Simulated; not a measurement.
# Tm2SnCoGa3As3, r2SCAN: a self-consistent calculation at fixed positions

Program: an electronic-structure code (development build), plane waves with its own PAW datasets. The cell is a stack of two films. It was generated, and needn't be a real material.

## Input

Lengths are in Å, energies in eV and positions fractional. Keys for the starting density, mixing and convergence are left out.

```yaml
crystal:
  lattice:
    - [4.484437, 0.043483, -0.052766]
    - [2.204561, -3.981421, -0.016074]
    - [-0.156565, -0.035319, 13.801403]
  atoms:
    - { symbol: Tm, position: [0.064044, 0.537009, 0.059575] }
    - { symbol: Tm, position: [0.77807, 0.124257, 0.248147] }
    - { symbol: Sn, position: [0.153976, 0.478743, 0.340524] }
    - { symbol: Co, position: [0.437403, 0.848508, 0.154571] }
    - { symbol: Ga, position: [0.388702, 0.809315, 0.51593] }
    - { symbol: Ga, position: [0.766851, 0.117048, 0.685633] }
    - { symbol: Ga, position: [0.072481, 0.500187, 0.869867] }
    - { symbol: As, position: [0.813139, 0.156967, 0.541552] }
    - { symbol: As, position: [0.128015, 0.474117, 0.734016] }
    - { symbol: As, position: [0.39132, 0.797118, 0.916783] }
kpoints:
  mp_grid: { grid: [5, 5, 2], shift: [0.5, 0.5, 0.5] }
magnetization:
  spin_polarized: false
scf:
  occupations: { method: methfessel_paxton, width: 0.0419 }
  lower_state_search: "off"
hamiltonian:
  pseudopotentials: { kind: paw }
  xc: r2scan
basis:
  ecutwfc: 500
```

## Result

- Free energy: -62972.5386 eV per cell, -6297.2539 eV per atom (its zero depends on the PAW datasets)
- Energy extrapolated to zero smearing: -62972.5377 eV per cell
- Valence electrons: 161
- k-points at the start of the run: 25
- Spin: not polarised

Electrons near each atom are the smooth valence density's integral over a sphere (radii in Å: Tm 1.40, Sn 1.40, Co 1.39, Ga 1.40, As 1.40). The spheres may overlap, only waves up to 11 Å⁻¹ are summed, and the values aren't ionic charges.

| Atom | Electrons |
|---|---|
| Tm 1 | 20.85 |
| Tm 2 | 20.95 |
| Sn 3 | 12.24 |
| Co 4 | 16.34 |
| Ga 5 | 11.81 |
| Ga 6 | 12.32 |
| Ga 7 | 12.88 |
| As 8 | 14.44 |
| As 9 | 14.61 |
| As 10 | 13.95 |

Long-wave Fourier components of the smooth valence density, as its integral over the cell times exp(-iG·r), in electrons:

| h k l | d, Å | Re | Im |
|---|---|---|---|
| 0 0 1 | 13.799 | 11.4 | -7.99 |
| 0 0 2 | 6.899 | -8.65 | -15.2 |
| 0 0 3 | 4.599 | -9.85 | 12.8 |
| 0 1 0 | 4.003 | -7.12 | 3.97 |
| 1 0 0 | 3.943 | 18.3 | -8.95 |
| 1 1 0 | 3.880 | -1.47 | 14.5 |
| 0 1 1 | 3.849 | -20.4 | 10.2 |
| 0 1 -1 | 3.839 | -23.4 | 36.3 |
| 1 0 -1 | 3.815 | -1.92 | -29.9 |
| 1 0 1 | 3.769 | 13.1 | -12.7 |
| 1 1 -1 | 3.752 | -28.1 | 0.86 |
| 1 1 1 | 3.718 | -31.5 | -8.31 |
| 0 1 2 | 3.469 | -9.86 | 5.48 |
| 1 0 -2 | 3.458 | -23.2 | -19.9 |

This state isn't known to be the ground state.
